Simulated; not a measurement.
# MgAlF5, a composed functional: a self-consistent calculation at fixed positions

Program: an electronic-structure code (development build), plane waves with its own PAW datasets. The cell is strained, with displaced atoms. It was generated, and needn't be a real material.

## Input

Lengths are in Å, energies in eV and positions fractional. Keys for the starting density, mixing and convergence are left out.

```yaml
crystal:
  lattice:
    - [-0.000416, -0.006931, 3.60136]
    - [3.710632, -3.127176, 1.806242]
    - [3.723941, 3.142479, -1.807095]
  atoms:
    - { symbol: Mg, position: [0.999404, 0.005785, 0.989984] }
    - { symbol: Al, position: [0.98626, 0.52818, 0.492862] }
    - { symbol: F, position: [0.036418, 0.72314, 0.754615] }
    - { symbol: F, position: [0.036488, 0.248023, 0.283032] }
    - { symbol: F, position: [0.454816, 0.510133, 0.467531] }
    - { symbol: F, position: [0.72322, 0.762912, 0.198867] }
    - { symbol: F, position: [0.288892, 0.205658, 0.801832] }
kpoints:
  mp_grid: { grid: [6, 4, 4], shift: [0.0, 0.0, 0.5] }
magnetization:
  spin_polarized: false
scf:
  occupations: { method: fermi_dirac }
  lower_state_search: "off"
hamiltonian:
  pseudopotentials: { kind: paw }
  xc: { exchange: r2scan, correlation: pbesol }
basis:
  ecutwfc: 500
```

## Result

- Free energy: -6538.9338 eV per cell, -934.1334 eV per atom (its zero depends on the PAW datasets)
- Energy extrapolated to zero smearing: -6538.9338 eV per cell
- Valence electrons: 48
- k-points at the start of the run: 48
- Spin: not polarised

Electrons near each atom are the smooth valence density's integral over a sphere (radii in Å: Mg 1.40, Al 1.40, F 0.96). The spheres may overlap, only waves up to 11 Å⁻¹ are summed, and the values aren't ionic charges.

| Atom | Electrons |
|---|---|
| Mg 1 | 9.16 |
| Al 2 | 5.16 |
| F 3 | 6.86 |
| F 4 | 6.82 |
| F 5 | 6.88 |
| F 6 | 6.86 |
| F 7 | 6.79 |

Long-wave Fourier components of the smooth valence density, as its integral over the cell times exp(-iG·r), in electrons:

| h k l | d, Å | Re | Im |
|---|---|---|---|
| 0 0 1 | 4.800 | 3.55 | -0.77 |
| 0 1 0 | 4.780 | 1.79 | 0.41 |
| 0 1 1 | 3.717 | 14.1 | 2.44 |
| 1 0 -1 | 3.241 | -0.05 | 0.57 |
| 1 1 0 | 3.241 | -0.09 | 0.49 |
| 0 1 -1 | 3.131 | 14.3 | -1.01 |
| 1 1 -1 | 3.127 | 9.89 | -1.31 |
| 1 0 0 | 3.117 | 10.9 | -4.04 |
| 0 0 2 | 2.400 | -6.03 | 4.98 |
| 1 0 -2 | 2.396 | -11.9 | -0.20 |
| 1 1 1 | 2.390 | -10.3 | 0.42 |
| 1 2 0 | 2.390 | -9.20 | -1.05 |
| 0 2 0 | 2.390 | -6.89 | -4.62 |
| 1 -1 -1 | 2.386 | -8.11 | 1.14 |

This state isn't known to be the ground state.
